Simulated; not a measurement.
# AgS, PBE: a self-consistent calculation at fixed positions

Program: an electronic-structure code (development build), plane waves with its own PAW datasets. The cell is a known structure type with other elements put in, then strained and with its atoms displaced. It was generated, and needn't be a real material.

## Input

Lengths are in Å, energies in eV and positions fractional. Keys for the starting density, mixing and convergence are left out.

```yaml
crystal:
  lattice:
    - [-0.004546, 2.647944, 2.646388]
    - [2.653311, -0.004588, 2.64643]
    - [2.6524, 2.647074, -0.003676]
  atoms:
    - { symbol: Ag, position: [0.015988, 0.015059, 0.963665] }
    - { symbol: S, position: [0.264567, 0.242307, 0.248484] }
kpoints:
  mp_grid: { grid: [6, 6, 6], shift: [0.5, 0.5, 0.5] }
magnetization:
  spin_polarized: false
scf:
  occupations: { method: fermi_dirac }
  lower_state_search: "off"
hamiltonian:
  pseudopotentials: { kind: paw }
  xc: pbe
basis:
  ecutwfc: 420
```

## Result

- Free energy: -8491.7896 eV per cell, -4245.8948 eV per atom (its zero depends on the PAW datasets)
- Energy extrapolated to zero smearing: -8491.7680 eV per cell
- Valence electrons: 25
- k-points at the start of the run: 108
- Spin: not polarised

Electrons near each atom are the smooth valence density's integral over a sphere (radii in Å: Ag 1.40, S 1.32). The spheres may overlap, only waves up to 11 Å⁻¹ are summed, and the values aren't ionic charges.

| Atom | Electrons |
|---|---|
| Ag 1 | 18.52 |
| S 2 | 5.68 |

Long-wave Fourier components of the smooth valence density, as its integral over the cell times exp(-iG·r), in electrons:

| h k l | d, Å | Re | Im |
|---|---|---|---|
| 0 1 0 | 3.063 | 12.8 | -3.90 |
| 1 0 0 | 3.063 | 12.4 | -3.96 |
| 0 0 1 | 3.062 | 12.4 | 0.20 |
| 1 1 1 | 3.056 | 12.8 | 3.11 |
| 0 1 1 | 2.655 | 9.26 | 1.41 |
| 1 0 1 | 2.650 | 9.26 | 1.63 |
| 1 1 0 | 2.648 | 9.13 | -2.13 |
| 1 -1 0 | 1.877 | 8.17 | -0.12 |
| 1 0 -1 | 1.876 | 7.77 | -2.52 |
| 0 1 -1 | 1.875 | 7.77 | -2.39 |
| 1 2 1 | 1.874 | 8.13 | -0.46 |
| 1 1 2 | 1.874 | 7.90 | 1.95 |
| 2 1 1 | 1.872 | 8.12 | -0.58 |
| 1 -1 -1 | 1.602 | 5.60 | -1.24 |

This state isn't known to be the ground state.
